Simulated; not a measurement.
# Ni2P2, r2SCAN: a self-consistent calculation at fixed positions

Program: an electronic-structure code (development build), plane waves with its own PAW datasets. The cell is a known structure type with other elements put in, at an estimated volume. It was generated, and needn't be a real material.

## Input

Lengths are in Å, energies in eV and positions fractional. Keys for the starting density, mixing and convergence are left out.

```yaml
crystal:
  lattice:
    - [2.58286051, 2.58286051, 0.0]
    - [-2.58286051, 2.58286051, 0.0]
    - [0.0, 0.0, 5.16572102]
  atoms:
    - { symbol: Ni, position: [0.0, 0.0, 0.0], spin: 2.0 }
    - { symbol: Ni, position: [0.5, 0.5, 0.5], spin: 2.0 }
    - { symbol: P, position: [0.5, 0.0, 0.25] }
    - { symbol: P, position: [0.0, 0.5, 0.75] }
kpoints:
  mp_grid: { grid: [5, 5, 4], shift: [0.0, 0.0, 0.5] }
magnetization:
  spin_polarized: true
scf:
  occupations: { method: gaussian, width: 0.0365 }
hamiltonian:
  pseudopotentials: { kind: paw }
  xc: r2scan
basis:
  ecutwfc: 500
```

## Result

- Free energy: -13209.2533 eV per cell, -3302.3133 eV per atom (its zero depends on the PAW datasets)
- Energy extrapolated to zero smearing: -13209.2521 eV per cell
- Valence electrons: 46
- k-points at the start of the run: 12
- Spin: collinear, with every site's spin moment under 0.01 μB

Electrons near each atom are the smooth valence density's integral over a sphere (radii in Å: Ni 1.38, P 1.39). The spheres may overlap, only waves up to 11 Å⁻¹ are summed, and the values aren't ionic charges.

| Atom | Electrons |
|---|---|
| Ni 1 | 17.89 |
| Ni 2 | 17.89 |
| P 3 | 4.73 |
| P 4 | 4.73 |

Long-wave Fourier components of the smooth valence density, as its integral over the cell times exp(-iG·r), in electrons:

| h k l | d, Å | Re | Im |
|---|---|---|---|
| 0 1 1 | 2.982 | 27.1 | -3.38 |
| 0 1 -1 | 2.982 | 27.1 | 3.38 |
| 1 0 1 | 2.982 | 27.1 | 3.38 |
| 1 0 -1 | 2.982 | 27.1 | -3.38 |
| 0 0 2 | 2.583 | 22.8 | 0.00 |
| 1 1 0 | 2.583 | 22.8 | 0.00 |
| 1 -1 0 | 2.583 | 22.8 | 0.00 |
| 0 2 0 | 1.826 | 19.5 | 0.00 |
| 1 1 2 | 1.826 | 19.5 | 0.00 |
| 1 1 -2 | 1.826 | 19.5 | 0.00 |
| 1 -1 2 | 1.826 | 19.5 | 0.00 |
| 1 -1 -2 | 1.826 | 19.5 | 0.00 |
| 2 0 0 | 1.826 | 19.5 | 0.00 |
| 0 1 3 | 1.558 | 16.3 | -0.39 |

This state isn't known to be the ground state.
